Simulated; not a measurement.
# Cl8Cu2O4, r2SCAN: a self-consistent calculation at fixed positions

Program: an electronic-structure code (development build), plane waves with its own PAW datasets. The cell is a known structure type with other elements put in, at an estimated volume. It was generated, and needn't be a real material.

## Input

Lengths are in Å, energies in eV and positions fractional. Keys for the starting density, mixing and convergence are left out.

```yaml
crystal:
  lattice:
    - [0.0, 6.209153, 0.0]
    - [6.700916, -3.104576, 0.0]
    - [0.0, 0.0, -6.200525]
  atoms:
    - { symbol: Cl, position: [0.1496, 0.2992, 0.0] }
    - { symbol: Cl, position: [0.3504, 0.7008, 0.5] }
    - { symbol: Cl, position: [0.8504, 0.7008, 0.0] }
    - { symbol: Cl, position: [0.6496, 0.2992, 0.5] }
    - { symbol: Cl, position: [0.234, 0.0, 0.768] }
    - { symbol: Cl, position: [0.266, 0.0, 0.268] }
    - { symbol: Cl, position: [0.766, 0.0, 0.232] }
    - { symbol: Cl, position: [0.734, 0.0, 0.732] }
    - { symbol: Cu, position: [0.0, 0.0, 0.0] }
    - { symbol: Cu, position: [0.5, 0.0, 0.5] }
    - { symbol: O, position: [0.3584, 0.7168, 0.0] }
    - { symbol: O, position: [0.1416, 0.2832, 0.5] }
    - { symbol: O, position: [0.6416, 0.2832, 0.0] }
    - { symbol: O, position: [0.8584, 0.7168, 0.5] }
kpoints:
  mp_grid: { grid: [3, 3, 3], shift: [0.0, 0.0, 0.5] }
magnetization:
  spin_polarized: false
scf:
  occupations: { method: fermi_dirac }
  lower_state_search: "off"
hamiltonian:
  pseudopotentials: { kind: paw }
  xc: r2scan
basis:
  ecutwfc: 500
```

## Result

- Free energy: -24177.7267 eV per cell, -1726.9805 eV per atom (its zero depends on the PAW datasets)
- Energy extrapolated to zero smearing: -24177.2826 eV per cell
- Valence electrons: 118
- k-points at the start of the run: 8
- Spin: not polarised

Electrons near each atom are the smooth valence density's integral over a sphere (radii in Å: Cl 1.28, Cu 1.40, O 0.95). The spheres may overlap, only waves up to 11 Å⁻¹ are summed, and the values aren't ionic charges.

| Atom | Electrons |
|---|---|
| Cl 1 | 6.19 |
| Cl 2 | 6.19 |
| Cl 3 | 6.19 |
| Cl 4 | 6.19 |
| Cl 5 | 6.27 |
| Cl 6 | 6.27 |
| Cl 7 | 6.27 |
| Cl 8 | 6.27 |
| Cu 9 | 20.04 |
| Cu 10 | 20.04 |
| O 11 | 5.12 |
| O 12 | 5.12 |
| O 13 | 5.12 |
| O 14 | 5.12 |

Long-wave Fourier components of the smooth valence density, as its integral over the cell times exp(-iG·r), in electrons:

| h k l | d, Å | Re | Im |
|---|---|---|---|
| 0 1 0 | 6.701 | 47.4 | 0.00 |
| 1 0 1 | 4.170 | 31.0 | 0.00 |
| 1 0 -1 | 4.170 | 31.0 | 0.00 |
| 1 -1 1 | 4.170 | 31.0 | 0.00 |
| 1 -1 -1 | 4.170 | 31.0 | 0.00 |
| 0 2 0 | 3.350 | 16.0 | 0.00 |
| 1 1 1 | 3.130 | 31.4 | 0.00 |
| 1 1 -1 | 3.130 | 31.4 | 0.00 |
| 1 -2 1 | 3.130 | 31.4 | 0.00 |
| 1 -2 -1 | 3.130 | 31.4 | 0.00 |
| 2 -1 0 | 3.105 | 46.8 | 0.00 |
| 0 0 2 | 3.100 | 46.8 | 0.00 |
| 2 0 0 | 2.817 | 8.89 | 0.00 |
| 2 -2 0 | 2.817 | 8.89 | 0.00 |

This state isn't known to be the ground state.
